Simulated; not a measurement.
# SiYbTi3, a composed functional: a self-consistent calculation at fixed positions

Program: an electronic-structure code (development build), plane waves with its own PAW datasets. The cell is a known structure type with other elements put in, at an estimated volume. It was generated, and needn't be a real material.

## Input

Lengths are in Å, energies in eV and positions fractional. Keys for the starting density, mixing and convergence are left out.

```yaml
crystal:
  lattice:
    - [4.330037, 0.0, 0.0]
    - [0.0, 4.330037, 0.0]
    - [0.0, 0.0, 4.330037]
  atoms:
    - { symbol: Si, position: [0.5, 0.5, 0.5] }
    - { symbol: Yb, position: [0.0, 0.0, 0.0] }
    - { symbol: Ti, position: [0.0, 0.5, 0.5] }
    - { symbol: Ti, position: [0.5, 0.0, 0.5] }
    - { symbol: Ti, position: [0.5, 0.5, 0.0] }
kpoints:
  mp_grid: { grid: [4, 4, 4], shift: [0.5, 0.5, 0.5] }
magnetization:
  spin_polarized: false
scf:
  occupations: { method: cold, width: 0.1294 }
  lower_state_search: standard
hamiltonian:
  pseudopotentials: { kind: paw }
  xc: { exchange: r2scan, correlation: pbesol }
basis:
  ecutwfc: 500
```

## Result

- Free energy: -21978.4301 eV per cell, -4395.6860 eV per atom (its zero depends on the PAW datasets)
- Energy extrapolated to zero smearing: -21978.4471 eV per cell
- Valence electrons: 64
- k-points at the start of the run: 4
- Spin: not polarised

Electrons near each atom are the smooth valence density's integral over a sphere (radii in Å: Si 1.40, Yb 1.40, Ti 1.40). The spheres may overlap, only waves up to 11 Å⁻¹ are summed, and the values aren't ionic charges.

| Atom | Electrons |
|---|---|
| Si 1 | 5.15 |
| Yb 2 | 22.21 |
| Ti 3 | 11.36 |
| Ti 4 | 11.36 |
| Ti 5 | 11.36 |

Long-wave Fourier components of the smooth valence density, as its integral over the cell times exp(-iG·r), in electrons:

| h k l | d, Å | Re | Im |
|---|---|---|---|
| 0 0 1 | 4.330 | 7.89 | 0.00 |
| 0 1 0 | 4.330 | 7.89 | 0.00 |
| 1 0 0 | 4.330 | 7.89 | 0.00 |
| 0 1 1 | 3.062 | 10.5 | 0.00 |
| 0 1 -1 | 3.062 | 10.5 | 0.00 |
| 1 0 1 | 3.062 | 10.5 | 0.00 |
| 1 0 -1 | 3.062 | 10.5 | 0.00 |
| 1 1 0 | 3.062 | 10.5 | 0.00 |
| 1 -1 0 | 3.062 | 10.5 | 0.00 |
| 1 1 1 | 2.500 | 32.3 | 0.00 |
| 1 1 -1 | 2.500 | 32.3 | 0.00 |
| 1 -1 1 | 2.500 | 32.3 | 0.00 |
| 1 -1 -1 | 2.500 | 32.3 | 0.00 |
| 0 0 2 | 2.165 | 29.0 | 0.00 |

This state isn't known to be the ground state.
